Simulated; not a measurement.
# Si2Re, a composed functional: a self-consistent calculation at fixed positions

Program: an electronic-structure code (development build), plane waves with its own PAW datasets. The cell is strained, with displaced atoms. It was generated, and needn't be a real material.

## Input

Lengths are in Å, energies in eV and positions fractional. Keys for the starting density, mixing and convergence are left out.

```yaml
crystal:
  lattice:
    - [-0.044366, 3.151561, 0.017634]
    - [3.168579, -0.044141, 0.033828]
    - [1.520595, 1.53218, -3.797909]
  atoms:
    - { symbol: Si, position: [0.324882, 0.31623, 0.327345] }
    - { symbol: Si, position: [0.70849, 0.634166, 0.66382] }
    - { symbol: Re, position: [0.010661, 0.007994, 0.991721] }
kpoints:
  mp_grid: { grid: [4, 4, 3], shift: [0, 0, 0] }
magnetization:
  spin_polarized: false
scf:
  occupations: { method: fermi_dirac }
hamiltonian:
  pseudopotentials: { kind: paw }
  xc:
    exchange: pbe
    correlation: pbe
    exx: { coeff: 0.336, omega: 0.337 }
basis:
  ecutwfc: 420
```

## Result

The hybrid ran on the mesh above. Its free energy and density were then corrected to a 6×6×5 mesh, by adding the change that a PBE run showed between the two meshes.

- Free energy: -12142.9086 eV per cell, -4047.6362 eV per atom (its zero depends on the PAW datasets)
- Valence electrons: 23
- k-points at the start of the run: 26
- Spin: not polarised

Electrons near each atom are the smooth valence density's integral over a sphere (radii in Å: Si 1.40, Re 1.40). The spheres may overlap, only waves up to 11 Å⁻¹ are summed, and the values aren't ionic charges.

| Atom | Electrons |
|---|---|
| Si 1 | 4.04 |
| Si 2 | 4.06 |
| Re 3 | 14.13 |

Long-wave Fourier components of the smooth valence density, as the integral over the cell of the density times exp(-iG·r), in electrons:

| h k l | d, Å | Re | Im |
|---|---|---|---|
| 0 0 1 | 3.823 | 8.43 | 0.49 |
| 0 1 0 | 2.949 | 7.03 | -0.62 |
| 1 0 0 | 2.925 | 7.36 | -0.46 |
| 0 1 1 | 2.904 | 7.10 | -0.18 |
| 1 0 1 | 2.901 | 6.73 | -0.01 |
| 1 -1 0 | 2.266 | 6.17 | -0.23 |
| 1 1 1 | 2.203 | 5.74 | -0.32 |
| 0 1 -1 | 2.007 | 4.48 | -0.45 |
| 1 0 -1 | 1.993 | 4.38 | -0.53 |
| 1 0 2 | 1.970 | 4.26 | 0.16 |
| 0 1 2 | 1.965 | 4.20 | 0.22 |
| 1 -1 1 | 1.955 | 4.28 | 0.14 |
| 1 -1 -1 | 1.943 | 4.21 | -0.30 |
| 1 1 0 | 1.928 | 4.14 | -0.48 |

This state isn't known to be the ground state.
